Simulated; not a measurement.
# ErSe, a composed functional: a self-consistent calculation at fixed positions

Program: an electronic-structure code (development build), plane waves with its own PAW datasets. The cell is a known structure type with other elements put in, at an estimated volume. It was generated, and needn't be a real material.

## Input

Lengths are in Å, energies in eV and positions fractional. Keys for the starting density, mixing and convergence are left out.

```yaml
crystal:
  lattice:
    - [0.0, 2.924882, 2.924882]
    - [2.924882, 0.0, 2.924882]
    - [2.924882, 2.924882, 0.0]
  atoms:
    - { symbol: Er, position: [0.0, 0.0, 0.0], spin: 3.0 }
    - { symbol: Se, position: [0.5, 0.5, 0.5] }
kpoints:
  mp_grid: { grid: [3, 3, 3], shift: [0, 0, 0] }
magnetization:
  spin_polarized: true
scf:
  occupations: { method: fermi_dirac, width: 0.0386 }
hamiltonian:
  pseudopotentials: { kind: paw }
  xc: { exchange: pbe, correlation: pbe, exx: { coeff: 0.417 } }
basis:
  ecutwfc: 420
```

## Result

The hybrid ran on the mesh above. Its free energy and density were then corrected to a 5×5×5 mesh, by adding the change that a PBE run showed between the two meshes.

- Free energy: -17559.6363 eV per cell, -8779.8181 eV per atom (its zero depends on the PAW datasets)
- Valence electrons: 38
- Spin: collinear
- Total spin moment of the cell: about 3.4 μB

Electrons near each atom are the smooth valence density's integral over a sphere (radii in Å: Er 1.40, Se 1.40). The spheres may overlap, only waves up to 11 Å⁻¹ are summed, and the values aren't ionic charges. The spin moments are the program's own, from other spheres that don't overlap.

| Atom | Electrons | Spin moment, μB |
|---|---|---|
| Er 1 | 19.76 | 3.20 |
| Se 2 | 15.22 | 0.01 |

Long-wave Fourier components of the smooth valence density, as its integral over the cell times exp(-iG·r), in electrons:

| h k l | d, Å | Re | Im |
|---|---|---|---|
| 0 0 1 | 3.377 | 3.66 | 0.00 |
| 0 1 0 | 3.377 | 3.65 | 0.00 |
| 1 0 0 | 3.377 | 3.66 | 0.00 |
| 1 1 1 | 3.377 | 3.65 | 0.00 |
| 0 1 1 | 2.925 | 24.8 | 0.00 |
| 1 0 1 | 2.925 | 24.8 | 0.00 |
| 1 1 0 | 2.925 | 24.8 | 0.00 |
| 0 1 -1 | 2.068 | 18.5 | 0.00 |
| 1 0 -1 | 2.068 | 18.5 | 0.00 |
| 1 1 2 | 2.068 | 18.5 | 0.00 |
| 1 2 1 | 2.068 | 18.5 | 0.00 |
| 1 -1 0 | 2.068 | 18.5 | 0.00 |
| 2 1 1 | 2.068 | 18.5 | 0.00 |
| 0 1 2 | 1.764 | 1.90 | 0.00 |

This state isn't known to be the ground state. An open f shell has many self-consistent states, and a run often ends in a higher one.
